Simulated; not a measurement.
# P2Se2Zr, a composed functional: a self-consistent calculation at fixed positions

Program: an electronic-structure code (development build), plane waves with its own PAW datasets. The cell is a crystal's, with a point defect. It was generated, and needn't be a real material.

## Input

Lengths are in Å, energies in eV and positions fractional. Keys for the starting density, mixing and convergence are left out.

```yaml
crystal:
  lattice:
    - [3.666696, -0.025098, 0.001045]
    - [-0.025098, 3.633215, -0.01478]
    - [0.002377, -0.033598, 8.298805]
  atoms:
    - { symbol: P, position: [0.011775, 0.00639, 0.991947] }
    - { symbol: P, position: [0.490582, 0.439, 0.983951] }
    - { symbol: Se, position: [0.011155, 0.416253, 0.610993] }
    - { symbol: Se, position: [0.444653, 0.083286, 0.397227] }
    - { symbol: Zr, position: [0.049393, 0.506851, 0.259644] }
kpoints:
  mp_grid: { grid: [5, 5, 2], shift: [0.5, 0.0, 0.0] }
magnetization:
  spin_polarized: false
scf:
  occupations: { method: cold, width: 0.1466 }
  lower_state_search: "off"
hamiltonian:
  pseudopotentials: { kind: paw }
  xc: { exchange: r2scan, correlation: pbe }
basis:
  ecutwfc: 500
```

## Result

- Free energy: -16669.4457 eV per cell, -3333.8891 eV per atom (its zero depends on the PAW datasets)
- Energy extrapolated to zero smearing: -16669.4438 eV per cell
- Valence electrons: 54
- k-points at the start of the run: 26
- Spin: not polarised

Electrons near each atom are the smooth valence density's integral over a sphere (radii in Å: P 1.39, Se 1.40, Zr 1.40). The spheres may overlap, only waves up to 11 Å⁻¹ are summed, and the values aren't ionic charges.

| Atom | Electrons |
|---|---|
| P 1 | 4.44 |
| P 2 | 4.40 |
| Se 3 | 14.76 |
| Se 4 | 15.21 |
| Zr 5 | 9.98 |

Long-wave Fourier components of the smooth valence density, as its integral over the cell times exp(-iG·r), in electrons:

| h k l | d, Å | Re | Im |
|---|---|---|---|
| 0 0 1 | 8.299 | -15.6 | -9.32 |
| 0 0 2 | 4.149 | 3.55 | 1.42 |
| 1 0 0 | 3.666 | 7.47 | -7.61 |
| 0 1 0 | 3.633 | -6.83 | -12.8 |
| 1 0 1 | 3.354 | -4.46 | 11.2 |
| 1 0 -1 | 3.353 | 3.36 | -3.99 |
| 0 1 -1 | 3.338 | -0.29 | 14.1 |
| 0 1 1 | 3.318 | 0.74 | 2.18 |
| 0 0 3 | 2.766 | 12.3 | 5.02 |
| 1 0 2 | 2.748 | -2.81 | -18.4 |
| 1 0 -2 | 2.747 | -8.60 | 19.3 |
| 0 1 -2 | 2.744 | 6.11 | -19.3 |
| 0 1 2 | 2.722 | 6.02 | 13.4 |
| 1 -1 0 | 2.599 | -16.7 | -1.07 |

This state isn't known to be the ground state.
